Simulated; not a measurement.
# Cu2Ho, r2SCAN: a self-consistent calculation at fixed positions

Program: an electronic-structure code (development build), plane waves with its own PAW datasets. The cell is a known structure type with other elements put in, at an estimated volume. It was generated, and needn't be a real material.

## Input

Lengths are in Å, energies in eV and positions fractional. Keys for the starting density, mixing and convergence are left out.

```yaml
crystal:
  lattice:
    - [0.0, 3.363597, 0.0]
    - [3.363597, 0.0, 0.0]
    - [1.681799, 1.681799, -4.196933]
  atoms:
    - { symbol: Cu, position: [0.326, 0.326, 0.348] }
    - { symbol: Cu, position: [0.674, 0.674, 0.652] }
    - { symbol: Ho, position: [0.0, 0.0, 0.0] }
kpoints:
  mp_grid: { grid: [6, 6, 4], shift: [0.5, 0.5, 0.0] }
magnetization:
  spin_polarized: false
scf:
  occupations: { method: fermi_dirac }
  lower_state_search: standard
hamiltonian:
  pseudopotentials: { kind: paw }
  xc: r2scan
basis:
  ecutwfc: 500
```

## Result

- Free energy: -24590.5495 eV per cell, -8196.8498 eV per atom (its zero depends on the PAW datasets)
- Energy extrapolated to zero smearing: -24590.3689 eV per cell
- Valence electrons: 59
- k-points at the start of the run: 72 (the crystal's symmetry wasn't imposed)
- Spin: not polarised

Electrons near each atom are the smooth valence density's integral over a sphere (radii in Å: Cu 1.40, Ho 1.40). The spheres may overlap, only waves up to 11 Å⁻¹ are summed, and the values aren't ionic charges.

| Atom | Electrons |
|---|---|
| Cu 1 | 18.69 |
| Cu 2 | 18.69 |
| Ho 3 | 19.15 |

Long-wave Fourier components of the smooth valence density, as the integral over the cell of the density times exp(-iG·r), in electrons:

| h k l | d, Å | Re | Im |
|---|---|---|---|
| 0 0 1 | 4.197 | -2.66 | 0.00 |
| 0 1 1 | 3.122 | 0.21 | 0.00 |
| 1 0 1 | 3.122 | 0.21 | 0.00 |
| 0 1 0 | 3.122 | 0.21 | 0.00 |
| 1 0 0 | 3.122 | 0.21 | 0.00 |
| 1 -1 0 | 2.378 | 37.0 | 0.00 |
| 1 1 1 | 2.378 | 37.0 | 0.00 |
| 0 1 2 | 2.151 | 33.9 | 0.00 |
| 1 0 2 | 2.151 | 33.9 | 0.00 |
| 0 1 -1 | 2.151 | 33.9 | 0.00 |
| 1 0 -1 | 2.151 | 33.9 | 0.00 |
| 0 0 2 | 2.099 | 2.03 | 0.00 |
| 1 1 2 | 2.069 | -3.62 | 0.00 |
| 1 -1 1 | 2.069 | -3.62 | 0.00 |

This state isn't known to be the ground state. Spin polarisation was switched off, and a magnetic state may lie much lower.
